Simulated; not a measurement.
# Co6W2, PBE +U: a self-consistent calculation at fixed positions

Program: an electronic-structure code (development build), plane waves with its own PAW datasets. The cell matches entry 1524836 of the Crystallography Open Database, at 1.026 times its volume per atom.

## Input

Lengths are in Å, energies in eV and positions fractional. Keys for the starting density, mixing and convergence are left out.

```yaml
crystal:
  lattice:
    - [2.582021, 4.472192, 0.0]
    - [-2.582021, 4.472192, 0.0]
    - [0.0, 0.0, 4.15544]
  atoms:
    - { symbol: Co, position: [0.833, 0.833, 0.25], spin: 3.0 }
    - { symbol: Co, position: [0.167, 0.666, 0.75], spin: 3.0 }
    - { symbol: Co, position: [0.334, 0.833, 0.25], spin: 3.0 }
    - { symbol: Co, position: [0.167, 0.167, 0.75], spin: 3.0 }
    - { symbol: Co, position: [0.833, 0.334, 0.25], spin: 3.0 }
    - { symbol: Co, position: [0.666, 0.167, 0.75], spin: 3.0 }
    - { symbol: W, position: [0.3333, 0.3334, 0.25], spin: 1.0 }
    - { symbol: W, position: [0.6666, 0.6667, 0.75], spin: 1.0 }
kpoints:
  mp_grid: { grid: [4, 4, 4], shift: [0.0, 0.0, 0.0] }
magnetization:
  spin_polarized: true
  magnetic_field: -170.67
scf:
  occupations: { method: fermi_dirac }
  lower_state_search: full
hamiltonian:
  pseudopotentials: { kind: paw }
  xc: pbe
  hubbard:
    projectors: all-electron-ortho-atomic
    sites:
      - { species: Co, l: d, u_eff: 3.81 }
      - { species: W, l: d, u_eff: 2.98 }
basis:
  ecutwfc: 420
```

## Result

- Free energy: -51503.5547 eV per cell, -6437.9443 eV per atom (its zero depends on the PAW datasets)
- Energy extrapolated to zero smearing: -51503.4773 eV per cell
- Valence electrons: 130
- k-points at the start of the run: 36 (the crystal's symmetry wasn't imposed)
- Spin: collinear
- Total spin moment of the cell: about -0.2 μB

Electrons near each atom are the smooth valence density's integral over a sphere (radii in Å: Co 1.39, W 1.40). The spheres may overlap, only waves up to 11 Å⁻¹ are summed, and the values aren't ionic charges. The spin moments are the program's own, from other spheres that don't overlap.

| Atom | Electrons | Spin moment, μB |
|---|---|---|
| Co 1 | 17.12 | 1.68 |
| Co 2 | 17.13 | 1.70 |
| Co 3 | 17.11 | -1.79 |
| Co 4 | 17.11 | 1.78 |
| Co 5 | 17.13 | -1.72 |
| Co 6 | 17.12 | -1.70 |
| W 7 | 12.77 | -0.06 |
| W 8 | 12.77 | -0.01 |

Long-wave Fourier components of the smooth valence density, as its integral over the cell times exp(-iG·r), in electrons:

| h k l | d, Å | Re | Im |
|---|---|---|---|
| 1 1 0 | 4.472 | 4.21 | 0.00 |
| 0 1 0 | 4.472 | 4.19 | 0.00 |
| 1 0 0 | 4.472 | 4.20 | 0.00 |
| 1 1 1 | 3.044 | -9.23 | 0.01 |
| 1 1 -1 | 3.044 | 9.23 | -0.01 |
| 0 1 1 | 3.044 | 9.19 | 0.00 |
| 0 1 -1 | 3.044 | -9.19 | 0.00 |
| 1 0 1 | 3.044 | 9.23 | -0.01 |
| 1 0 -1 | 3.044 | -9.23 | 0.01 |
| 1 2 0 | 2.582 | -11.1 | -0.04 |
| 2 1 0 | 2.582 | -11.1 | 0.01 |
| 1 -1 0 | 2.582 | -11.1 | -0.02 |
| 2 2 0 | 2.236 | -36.1 | -0.05 |
| 0 2 0 | 2.236 | -36.1 | 0.00 |

This state isn't known to be the ground state.
